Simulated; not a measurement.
# Br2S2Tm2, r2SCAN: a self-consistent calculation at fixed positions

Program: an electronic-structure code (development build), plane waves with its own PAW datasets. The cell is a known structure type with other elements put in, at an estimated volume. It was generated, and needn't be a real material.

## Input

Lengths are in Å, energies in eV and positions fractional. Keys for the starting density, mixing and convergence are left out.

```yaml
crystal:
  lattice:
    - [4.343064, 0.0, 0.0]
    - [0.0, 4.343064, 0.0]
    - [0.0, 0.0, 7.558827]
  atoms:
    - { symbol: Br, position: [0.75, 0.25, 0.0] }
    - { symbol: Br, position: [0.25, 0.75, 0.0] }
    - { symbol: S, position: [0.25, 0.25, 0.648] }
    - { symbol: S, position: [0.75, 0.75, 0.352] }
    - { symbol: Tm, position: [0.25, 0.25, 0.2316], spin: 2.0 }
    - { symbol: Tm, position: [0.75, 0.75, 0.7684], spin: 2.0 }
kpoints:
  mp_grid: { grid: [4, 4, 3], shift: [0.0, 0.0, 0.5] }
magnetization:
  spin_polarized: true
scf:
  occupations: { method: fermi_dirac, width: 0.115 }
hamiltonian:
  pseudopotentials: { kind: paw }
  xc: r2scan
basis:
  ecutwfc: 500
```

## Result

- Free energy: -33252.4340 eV per cell, -5542.0723 eV per atom (its zero depends on the PAW datasets)
- Energy extrapolated to zero smearing: -33252.3143 eV per cell
- Valence electrons: 72
- k-points at the start of the run: 26 (the crystal's symmetry wasn't imposed)
- Spin: collinear
- Total spin moment of the cell: about 3.7 μB

Electrons near each atom are the smooth valence density's integral over a sphere (radii in Å: Br 1.40, S 1.32, Tm 1.40). The spheres may overlap, only waves up to 11 Å⁻¹ are summed, and the values aren't ionic charges. The spin moments are the program's own, from other spheres that don't overlap.

| Atom | Electrons | Spin moment, μB |
|---|---|---|
| Br 1 | 6.34 | 0.02 |
| Br 2 | 6.34 | 0.02 |
| S 3 | 5.19 | 0.10 |
| S 4 | 5.19 | 0.10 |
| Tm 5 | 20.61 | 1.70 |
| Tm 6 | 20.61 | 1.70 |

Long-wave Fourier components of the smooth valence density, as its integral over the cell times exp(-iG·r), in electrons:

| h k l | d, Å | Re | Im |
|---|---|---|---|
| 0 0 1 | 7.559 | 10.6 | 0.00 |
| 0 0 2 | 3.779 | -28.0 | 0.00 |
| 0 1 1 | 3.766 | -28.8 | -0.01 |
| 0 1 -1 | 3.766 | 28.8 | 0.01 |
| 1 0 1 | 3.766 | -28.8 | 0.00 |
| 1 0 -1 | 3.766 | 28.8 | 0.00 |
| 1 1 0 | 3.071 | -31.1 | -0.01 |
| 1 -1 0 | 3.071 | 31.1 | -0.01 |
| 0 1 2 | 2.851 | -11.7 | 0.01 |
| 0 1 -2 | 2.851 | 11.7 | -0.01 |
| 1 0 2 | 2.851 | -11.7 | 0.00 |
| 1 0 -2 | 2.851 | 11.7 | 0.00 |
| 1 1 1 | 2.845 | 4.52 | 0.00 |
| 1 1 -1 | 2.845 | 4.52 | 0.00 |

This state isn't known to be the ground state. An open f shell has many self-consistent states, and a run often ends in a higher one.
